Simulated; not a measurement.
# PbCoO3, RPBE +U with spin-orbit coupling: a self-consistent calculation at fixed positions

Program: an electronic-structure code (development build), plane waves with its own PAW datasets. The cell is a known structure type with other elements put in, at an estimated volume. It was generated, and needn't be a real material.

## Input

Lengths are in Å, energies in eV and positions fractional. Keys for the starting density, mixing and convergence are left out.

```yaml
crystal:
  lattice:
    - [3.847982, 0.0, 0.0]
    - [0.0, 3.847982, 0.0]
    - [0.0, 0.0, 4.080972]
  atoms:
    - { symbol: Pb, position: [0.0, 0.0, 0.0] }
    - { symbol: Co, position: [0.5, 0.5, 0.5368], spin: 3, spin_axis: [0.0, 0.0, 1.0] }
    - { symbol: O, position: [0.5, 0.5, 0.11] }
    - { symbol: O, position: [0.5, 0.0, 0.609] }
    - { symbol: O, position: [0.0, 0.5, 0.609] }
kpoints:
  mp_grid: { grid: [5, 5, 5], shift: [0.0, 0.0, 0.5] }
magnetization:
  noncollinear: true
  spin_orbit: true
scf:
  occupations: { method: fermi_dirac }
hamiltonian:
  pseudopotentials: { kind: paw_fr }
  xc: rpbe
  hubbard:
    projectors: all-electron-ortho-atomic
    sites: [{ species: Co, l: d, u_eff: 1.73 }]
basis:
  ecutwfc: 420
```

## Result

- Free energy: -18794.2719 eV per cell, -3758.8544 eV per atom (its zero depends on the PAW datasets)
- Energy extrapolated to zero smearing: -18794.2272 eV per cell
- Valence electrons: 49
- k-points at the start of the run: 125 (the crystal's symmetry wasn't imposed)
- Spin: spinor wavefunctions
- Total spin moment of the cell: about (0.0, 0.0, 2.2) μB

Electrons near each atom are the smooth valence density's integral over a sphere (radii in Å: Pb 1.40, Co 1.39, O 0.95). The spheres may overlap, only waves up to 11 Å⁻¹ are summed, and the values aren't ionic charges. The spin moments are the program's own, under a smooth weight round each atom that overlaps its neighbours', so an atom can show some of a neighbour's spin and they needn't add up to the total.

| Atom | Electrons | Spin moment (x, y, z), μB |
|---|---|---|
| Pb 1 | 11.80 | 0.00, 0.00, 0.03 |
| Co 2 | 17.54 | 0.00, 0.00, 1.71 |
| O 3 | 5.60 | 0.00, 0.00, 0.45 |
| O 4 | 5.62 | 0.00, 0.00, 0.17 |
| O 5 | 5.62 | 0.00, 0.00, 0.17 |

Eigenvalues of the Hubbard occupation matrices (spin and orbital together):

- Co 2 3d: 0.32 0.32 0.36 0.72 0.77 0.81 0.92 0.98 0.99 0.99

Long-wave Fourier components of the smooth valence density, as the integral over the cell of the density times exp(-iG·r), in electrons:

| h k l | d, Å | Re | Im |
|---|---|---|---|
| 0 0 1 | 4.081 | -8.12 | 6.40 |
| 0 1 0 | 3.848 | -9.52 | 0.00 |
| 1 0 0 | 3.848 | -9.52 | 0.00 |
| 0 1 1 | 2.800 | 15.3 | -0.02 |
| 0 1 -1 | 2.800 | 15.3 | 0.02 |
| 1 0 1 | 2.800 | 15.3 | -0.02 |
| 1 0 -1 | 2.800 | 15.3 | 0.02 |
| 1 1 0 | 2.721 | 14.3 | 0.00 |
| 1 -1 0 | 2.721 | 14.2 | 0.00 |
| 1 1 1 | 2.264 | 3.16 | -4.33 |
| 1 1 -1 | 2.264 | 3.16 | 4.33 |
| 1 -1 1 | 2.264 | 3.18 | -4.34 |
| 1 -1 -1 | 2.264 | 3.18 | 4.34 |
| 0 0 2 | 2.041 | 14.9 | -13.4 |

This state isn't known to be the ground state.
